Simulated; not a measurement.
# S6P2Ge2, r2SCAN: a self-consistent calculation at fixed positions

Program: an electronic-structure code (development build), plane waves with its own PAW datasets. The cell is a known structure type with other elements put in, at an estimated volume. It was generated, and needn't be a real material.

## Input

Lengths are in Å, energies in eV and positions fractional. Keys for the starting density, mixing and convergence are left out.

```yaml
crystal:
  lattice:
    - [6.187565, 0.0, 0.0]
    - [-3.093783, 5.358591, 0.0]
    - [-3.093783, 1.786197, 6.192681]
  atoms:
    - { symbol: S, position: [0.9112, 0.7188, 0.7446] }
    - { symbol: S, position: [0.2812, 0.4478, 0.7446] }
    - { symbol: S, position: [0.5522, 0.0888, 0.7446] }
    - { symbol: S, position: [0.0888, 0.2812, 0.2554] }
    - { symbol: S, position: [0.7188, 0.5522, 0.2554] }
    - { symbol: S, position: [0.4478, 0.9112, 0.2554] }
    - { symbol: P, position: [0.3302, 0.6698, 0.9906] }
    - { symbol: P, position: [0.6698, 0.3302, 0.0094] }
    - { symbol: Ge, position: [0.059, 0.941, 0.177] }
    - { symbol: Ge, position: [0.941, 0.059, 0.823] }
kpoints:
  mp_grid: { grid: [4, 4, 3], shift: [0.5, 0.5, 0.0] }
magnetization:
  spin_polarized: false
scf:
  occupations: { method: fermi_dirac }
  lower_state_search: "off"
hamiltonian:
  pseudopotentials: { kind: paw }
  xc: r2scan
basis:
  ecutwfc: 500
```

## Result

- Free energy: -15558.8503 eV per cell, -1555.8850 eV per atom (its zero depends on the PAW datasets)
- Energy extrapolated to zero smearing: -15558.8485 eV per cell
- Valence electrons: 74
- k-points at the start of the run: 24
- Spin: not polarised

Electrons near each atom are the smooth valence density's integral over a sphere (radii in Å: S 1.32, P 1.39, Ge 1.40). The spheres may overlap, only waves up to 11 Å⁻¹ are summed, and the values aren't ionic charges.

| Atom | Electrons |
|---|---|
| S 1 | 5.25 |
| S 2 | 5.25 |
| S 3 | 5.25 |
| S 4 | 5.25 |
| S 5 | 5.25 |
| S 6 | 5.25 |
| P 7 | 4.20 |
| P 8 | 4.20 |
| Ge 9 | 13.31 |
| Ge 10 | 13.31 |

Long-wave Fourier components of the smooth valence density, as its integral over the cell times exp(-iG·r), in electrons:

| h k l | d, Å | Re | Im |
|---|---|---|---|
| 0 0 1 | 6.193 | 17.6 | 0.00 |
| 1 0 0 | 5.149 | 16.3 | 0.00 |
| 1 -1 -1 | 5.149 | 16.3 | 0.00 |
| 0 1 0 | 5.149 | 16.3 | 0.00 |
| 1 0 -1 | 4.642 | 12.8 | 0.00 |
| 0 1 1 | 4.642 | 12.8 | 0.00 |
| 1 -1 0 | 4.642 | 12.8 | 0.00 |
| 1 -1 -2 | 3.510 | 1.04 | 0.00 |
| 1 0 1 | 3.510 | 1.04 | 0.00 |
| 0 1 -1 | 3.510 | 1.04 | 0.00 |
| 0 0 2 | 3.096 | -24.3 | 0.00 |
| 2 -1 -1 | 3.094 | 15.1 | 0.00 |
| 1 1 0 | 3.094 | 15.1 | 0.00 |
| 1 -2 -1 | 3.094 | 15.1 | 0.00 |

This state isn't known to be the ground state.
